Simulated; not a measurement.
# S4K2Fe2, r2SCAN +U: a self-consistent calculation at fixed positions

Program: an electronic-structure code (development build), plane waves with its own PAW datasets. The cell is a known structure type with other elements put in, at an estimated volume. It was generated, and needn't be a real material.

## Input

Lengths are in Å, energies in eV and positions fractional. Keys for the starting density, mixing and convergence are left out.

```yaml
crystal:
  lattice:
    - [0.0, 0.0, 5.733207]
    - [6.635656, 0.0, 0.0]
    - [3.317828, 5.749133, -2.866604]
  atoms:
    - { symbol: S, position: [0.865, 0.085, 0.23] }
    - { symbol: S, position: [0.635, 0.915, 0.77] }
    - { symbol: S, position: [0.135, 0.315, 0.77] }
    - { symbol: S, position: [0.365, 0.685, 0.23] }
    - { symbol: K, position: [0.28, 0.72, 0.56] }
    - { symbol: K, position: [0.72, 0.28, 0.44] }
    - { symbol: Fe, position: [0.0, 0.0, 0.0] }
    - { symbol: Fe, position: [0.5, 0.0, 0.0] }
kpoints:
  mp_grid: { grid: [4, 3, 3], shift: [0.0, 0.0, 0.0] }
magnetization:
  spin_polarized: false
scf:
  occupations: { method: fermi_dirac }
  lower_state_search: "off"
hamiltonian:
  pseudopotentials: { kind: paw }
  xc: r2scan
  hubbard:
    projectors: all-electron-ortho-atomic
    sites: [{ species: Fe, l: d, u_eff: 2.34 }]
basis:
  ecutwfc: 500
```

## Result

- Free energy: -15677.0728 eV per cell, -1959.6341 eV per atom (its zero depends on the PAW datasets)
- Energy extrapolated to zero smearing: -15676.9537 eV per cell
- Valence electrons: 74
- k-points at the start of the run: 14
- Spin: not polarised

Electrons near each atom are the smooth valence density's integral over a sphere (radii in Å: S 1.32, K 1.40, Fe 1.40). The spheres may overlap, only waves up to 11 Å⁻¹ are summed, and the values aren't ionic charges.

| Atom | Electrons |
|---|---|
| S 1 | 5.31 |
| S 2 | 5.31 |
| S 3 | 5.31 |
| S 4 | 5.31 |
| K 5 | 8.00 |
| K 6 | 8.00 |
| Fe 7 | 15.51 |
| Fe 8 | 15.47 |

Eigenvalues of the Hubbard occupation matrices (for one spin):

- Fe 7 3d: 0.34 0.43 0.60 0.96 0.99
- Fe 8 3d: 0.36 0.41 0.58 0.96 0.99

Long-wave Fourier components of the smooth valence density, as the integral over the cell of the density times exp(-iG·r), in electrons:

| h k l | d, Å | Re | Im |
|---|---|---|---|
| 0 0 1 | 5.749 | 17.5 | 0.00 |
| 0 1 0 | 5.747 | 30.3 | 0.00 |
| 0 1 1 | 5.747 | 30.3 | 0.00 |
| 1 0 -1 | 5.131 | -2.61 | 0.00 |
| 1 0 0 | 5.131 | -2.61 | 0.00 |
| 1 1 0 | 4.338 | 13.0 | 0.00 |
| 1 -1 -1 | 4.338 | 13.0 | 0.00 |
| 1 1 1 | 3.463 | -10.6 | -12.4 |
| 1 1 -1 | 3.463 | -10.6 | 12.4 |
| 1 -1 0 | 3.463 | -10.6 | 12.4 |
| 1 -1 -2 | 3.463 | -10.6 | -12.4 |
| 0 1 2 | 3.319 | 27.4 | 0.00 |
| 0 1 -1 | 3.319 | 27.4 | 0.00 |
| 0 2 1 | 3.318 | 25.2 | 0.00 |

A later search on this cell and these settings reached a state 25 meV per atom lower, so the state above isn't the ground state. Spin polarisation was switched off, and a magnetic state may lie much lower.
